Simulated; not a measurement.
# Pb2Cu3S2, B3LYP: a self-consistent calculation at fixed positions

Program: an electronic-structure code (development build), plane waves with its own PAW datasets. The cell is a known structure type with other elements put in, then strained and with its atoms displaced. It was generated, and needn't be a real material.

## Input

Lengths are in Å, energies in eV and positions fractional. Keys for the starting density, mixing and convergence are left out.

```yaml
crystal:
  lattice:
    - [2.799522, -1.750635, -4.715807]
    - [-0.116548, 3.158641, -4.666037]
    - [2.86429, 1.65345, 4.789829]
  atoms:
    - { symbol: Pb, position: [0.026216, 0.009781, 0.971784] }
    - { symbol: Pb, position: [0.519983, 0.52658, 0.475858] }
    - { symbol: Cu, position: [0.522971, 0.996587, 0.490275] }
    - { symbol: Cu, position: [0.996249, 0.462647, 0.515268] }
    - { symbol: Cu, position: [0.988449, 0.999792, 0.457921] }
    - { symbol: S, position: [0.303396, 0.283227, 0.86053] }
    - { symbol: S, position: [0.739284, 0.665995, 0.149963] }
kpoints:
  mp_grid: { grid: [2, 3, 2], shift: [0, 0, 0] }
magnetization:
  spin_polarized: false
scf:
  occupations: { method: fermi_dirac, width: 0.0103 }
hamiltonian:
  pseudopotentials: { kind: paw }
  xc: b3lyp
basis:
  ecutwfc: 420
```

## Result

The hybrid ran on the mesh above. Its free energy and density were then corrected to a 4×4×4 mesh, by adding the change that a BLYP run showed between the two meshes.

- Free energy: -45552.5856 eV per cell, -6507.5122 eV per atom (its zero depends on the PAW datasets)
- Valence electrons: 97
- k-points at the start of the run: 8
- Spin: not polarised

Electrons near each atom are the smooth valence density's integral over a sphere (radii in Å: Pb 1.40, Cu 1.40, S 1.32). The spheres may overlap, only waves up to 11 Å⁻¹ are summed, and the values aren't ionic charges.

| Atom | Electrons |
|---|---|
| Pb 1 | 11.96 |
| Pb 2 | 12.08 |
| Cu 3 | 18.66 |
| Cu 4 | 18.88 |
| Cu 5 | 18.68 |
| S 6 | 5.39 |
| S 7 | 5.38 |

Long-wave Fourier components of the smooth valence density, as its integral over the cell times exp(-iG·r), in electrons:

| h k l | d, Å | Re | Im |
|---|---|---|---|
| 1 1 -1 | 4.720 | 15.2 | 6.32 |
| 1 0 0 | 4.679 | 15.2 | 3.88 |
| 0 0 1 | 4.618 | -44.5 | -3.74 |
| 0 1 0 | 4.544 | 14.3 | -2.92 |
| 0 1 -1 | 4.076 | -5.41 | 3.51 |
| 1 0 -1 | 4.074 | -4.79 | -7.31 |
| 1 1 0 | 3.910 | -3.66 | -5.91 |
| 1 1 -2 | 2.910 | 1.64 | -16.8 |
| 2 1 -1 | 2.876 | 2.37 | 3.58 |
| 1 -1 0 | 2.854 | 4.85 | 4.57 |
| 1 0 1 | 2.830 | 3.60 | -5.17 |
| 1 2 -1 | 2.813 | 4.62 | -13.6 |
| 0 1 1 | 2.769 | 2.28 | -1.95 |
| 2 1 -2 | 2.486 | 14.6 | -16.3 |

This state isn't known to be the ground state.
